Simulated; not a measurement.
# Pd2Si2Th, PBE: a self-consistent calculation at fixed positions

Program: an electronic-structure code (development build), plane waves with its own PAW datasets. The cell is strained, with displaced atoms. It was generated, and needn't be a real material.

## Input

Lengths are in Å, energies in eV and positions fractional. Keys for the starting density, mixing and convergence are left out.

```yaml
crystal:
  lattice:
    - [-0.003153, 4.193504, 0.000374]
    - [4.131953, -0.003153, 0.012318]
    - [2.049808, 2.094733, -4.913568]
  atoms:
    - { symbol: Pd, position: [0.736323, 0.25632, 0.493938] }
    - { symbol: Pd, position: [0.232433, 0.729521, 0.503348] }
    - { symbol: Si, position: [0.377658, 0.380249, 0.276428] }
    - { symbol: Si, position: [0.576137, 0.589378, 0.828258] }
    - { symbol: Th, position: [0.026894, 0.010094, 0.972985] }
kpoints:
  mp_grid: { grid: [5, 5, 4], shift: [0.5, 0.5, 0.0] }
magnetization:
  spin_polarized: false
scf:
  occupations: { method: gaussian, width: 0.0208 }
  lower_state_search: "off"
hamiltonian:
  pseudopotentials: { kind: paw }
  xc: pbe
basis:
  ecutwfc: 420
```

## Result

- Free energy: -28454.6966 eV per cell, -5690.9393 eV per atom (its zero depends on the PAW datasets)
- Energy extrapolated to zero smearing: -28454.6966 eV per cell
- Valence electrons: 56
- k-points at the start of the run: 51
- Spin: not polarised

Electrons near each atom are the smooth valence density's integral over a sphere (radii in Å: Pd 1.40, Si 1.40, Th 1.40). The spheres may overlap, only waves up to 11 Å⁻¹ are summed, and the values aren't ionic charges.

| Atom | Electrons |
|---|---|
| Pd 1 | 17.63 |
| Pd 2 | 17.65 |
| Si 3 | 4.20 |
| Si 4 | 3.72 |
| Th 5 | 8.58 |

Long-wave Fourier components of the smooth valence density, as its integral over the cell times exp(-iG·r), in electrons:

| h k l | d, Å | Re | Im |
|---|---|---|---|
| 0 0 1 | 4.920 | -22.0 | 0.75 |
| 1 0 0 | 3.858 | 2.98 | -1.39 |
| 1 0 1 | 3.857 | 3.65 | 0.52 |
| 0 1 0 | 3.818 | 0.45 | -0.73 |
| 0 1 1 | 3.802 | 4.51 | 1.31 |
| 1 -1 0 | 2.946 | -17.2 | -1.50 |
| 1 1 1 | 2.941 | -17.0 | -3.91 |
| 1 0 -1 | 2.584 | 2.08 | -0.73 |
| 1 0 2 | 2.583 | 2.23 | -0.01 |
| 0 1 -1 | 2.576 | 5.34 | -0.30 |
| 0 1 2 | 2.562 | 2.47 | 0.34 |
| 1 -1 1 | 2.532 | 22.4 | 1.35 |
| 1 1 0 | 2.529 | 22.4 | 2.38 |
| 1 -1 -1 | 2.523 | 22.4 | 0.33 |

This state isn't known to be the ground state.
